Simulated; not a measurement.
# ScLuAl2O2C2, BLYP: a self-consistent calculation at fixed positions

Program: an electronic-structure code (development build), plane waves with its own PAW datasets. The cell is a crystal's, with a point defect. It was generated, and needn't be a real material.

## Input

Lengths are in Å, energies in eV and positions fractional. Keys for the starting density, mixing and convergence are left out.

```yaml
crystal:
  lattice:
    - [1.662817, 2.877557, -0.001636]
    - [-1.659566, 2.87568, -0.002165]
    - [0.000547, -1.924504, 10.226819]
  atoms:
    - { symbol: Sc, position: [0.031317, 0.015343, 0.007896] }
    - { symbol: Lu, position: [0.465366, 0.540025, 0.514602] }
    - { symbol: Al, position: [0.724258, 0.786109, 0.205671] }
    - { symbol: Al, position: [0.260993, 0.246899, 0.781137] }
    - { symbol: O, position: [0.205161, 0.203671, 0.600218] }
    - { symbol: O, position: [0.861611, 0.75196, 0.398979] }
    - { symbol: C, position: [0.587336, 0.624431, 0.851453] }
    - { symbol: C, position: [0.371522, 0.379305, 0.137434] }
kpoints:
  mp_grid: { grid: [6, 6, 2], shift: [0.5, 0.0, 0.5] }
magnetization:
  spin_polarized: false
scf:
  occupations: { method: fermi_dirac }
  lower_state_search: "off"
hamiltonian:
  pseudopotentials: { kind: paw }
  xc: blyp
basis:
  ecutwfc: 420
```

## Result

- Free energy: -19629.4013 eV per cell, -2453.6752 eV per atom (its zero depends on the PAW datasets)
- Energy extrapolated to zero smearing: -19629.4003 eV per cell
- Valence electrons: 62
- k-points at the start of the run: 36
- Spin: not polarised

Electrons near each atom are the smooth valence density's integral over a sphere (radii in Å: Sc 1.40, Lu 1.40, Al 1.40, O 0.95, C 1.06). The spheres may overlap, only waves up to 11 Å⁻¹ are summed, and the values aren't ionic charges.

| Atom | Electrons |
|---|---|
| Sc 1 | 9.85 |
| Lu 2 | 23.50 |
| Al 3 | 2.83 |
| Al 4 | 3.01 |
| O 5 | 5.93 |
| O 6 | 5.79 |
| C 7 | 3.90 |
| C 8 | 4.01 |

Long-wave Fourier components of the smooth valence density, as its integral over the cell times exp(-iG·r), in electrons:

| h k l | d, Å | Re | Im |
|---|---|---|---|
| 0 0 1 | 10.226 | -16.9 | 1.89 |
| 0 0 2 | 5.113 | 28.6 | -5.01 |
| 0 0 3 | 3.409 | -14.0 | 3.25 |
| 1 0 0 | 2.866 | -10.2 | -6.23 |
| 1 1 -1 | 2.864 | -11.9 | -2.88 |
| 0 1 0 | 2.863 | -12.3 | 3.75 |
| 1 0 -1 | 2.829 | 13.4 | 5.86 |
| 0 1 -1 | 2.827 | 16.2 | -3.70 |
| 1 1 0 | 2.827 | 15.2 | -1.72 |
| 1 0 1 | 2.695 | 19.0 | -0.34 |
| 1 1 -2 | 2.695 | 20.5 | 0.76 |
| 0 1 1 | 2.692 | 20.9 | -5.84 |
| 1 0 -2 | 2.606 | 2.16 | -8.25 |
| 0 1 -2 | 2.605 | 1.29 | 1.93 |

This state isn't known to be the ground state.
